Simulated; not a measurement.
# Pd2Sm4, r2SCAN: a self-consistent calculation at fixed positions

Program: an electronic-structure code (development build), plane waves with its own PAW datasets. The cell is a known structure type with other elements put in, at an estimated volume. It was generated, and needn't be a real material.

## Input

Lengths are in Å, energies in eV and positions fractional. Keys for the starting density, mixing and convergence are left out.

```yaml
crystal:
  lattice:
    - [-3.401509, 3.401509, 2.912972]
    - [3.401509, -3.401509, 2.912972]
    - [3.401509, 3.401509, -2.912972]
  atoms:
    - { symbol: Pd, position: [0.25, 0.25, 0.0] }
    - { symbol: Pd, position: [0.75, 0.75, 0.0] }
    - { symbol: Sm, position: [0.6656, 0.1656, 0.8312] }
    - { symbol: Sm, position: [0.1656, 0.3344, 0.5] }
    - { symbol: Sm, position: [0.3344, 0.8344, 0.1688] }
    - { symbol: Sm, position: [0.8344, 0.6656, 0.5] }
kpoints:
  mp_grid: { grid: [4, 4, 4], shift: [0.5, 0.5, 0.5] }
magnetization:
  spin_polarized: false
scf:
  occupations: { method: fermi_dirac }
  lower_state_search: standard
hamiltonian:
  pseudopotentials: { kind: paw }
  xc: r2scan
basis:
  ecutwfc: 500
```

## Result

- Free energy: -46986.1114 eV per cell, -7831.0186 eV per atom (its zero depends on the PAW datasets)
- Energy extrapolated to zero smearing: -46985.8854 eV per cell
- Valence electrons: 100
- k-points at the start of the run: 32 (the crystal's symmetry wasn't imposed)
- Spin: not polarised

Electrons near each atom are the smooth valence density's integral over a sphere (radii in Å: Pd 1.40, Sm 1.40). The spheres may overlap, only waves up to 11 Å⁻¹ are summed, and the values aren't ionic charges.

| Atom | Electrons |
|---|---|
| Pd 1 | 17.54 |
| Pd 2 | 17.54 |
| Sm 3 | 13.89 |
| Sm 4 | 13.89 |
| Sm 5 | 13.89 |
| Sm 6 | 13.89 |

Long-wave Fourier components of the smooth valence density, as its integral over the cell times exp(-iG·r), in electrons:

| h k l | d, Å | Re | Im |
|---|---|---|---|
| 0 0 1 | 4.811 | 17.7 | 0.00 |
| 1 -1 0 | 4.811 | 17.7 | 0.00 |
| 1 -1 -1 | 3.401 | 6.72 | 0.00 |
| 1 -1 1 | 3.401 | 6.71 | 0.00 |
| 1 1 -1 | 2.913 | 10.8 | 0.00 |
| 1 -2 0 | 2.697 | -23.4 | 0.00 |
| 1 -2 1 | 2.697 | 23.4 | 0.00 |
| 2 -1 0 | 2.697 | 23.3 | 0.00 |
| 2 -1 -1 | 2.697 | -23.3 | 0.00 |
| 0 1 1 | 2.697 | 23.3 | 0.00 |
| 0 1 -2 | 2.697 | -23.4 | 0.00 |
| 1 0 1 | 2.697 | -23.3 | 0.00 |
| 1 0 -2 | 2.697 | 23.4 | 0.00 |
| 0 2 -1 | 2.492 | -26.8 | 0.00 |

This state isn't known to be the ground state.
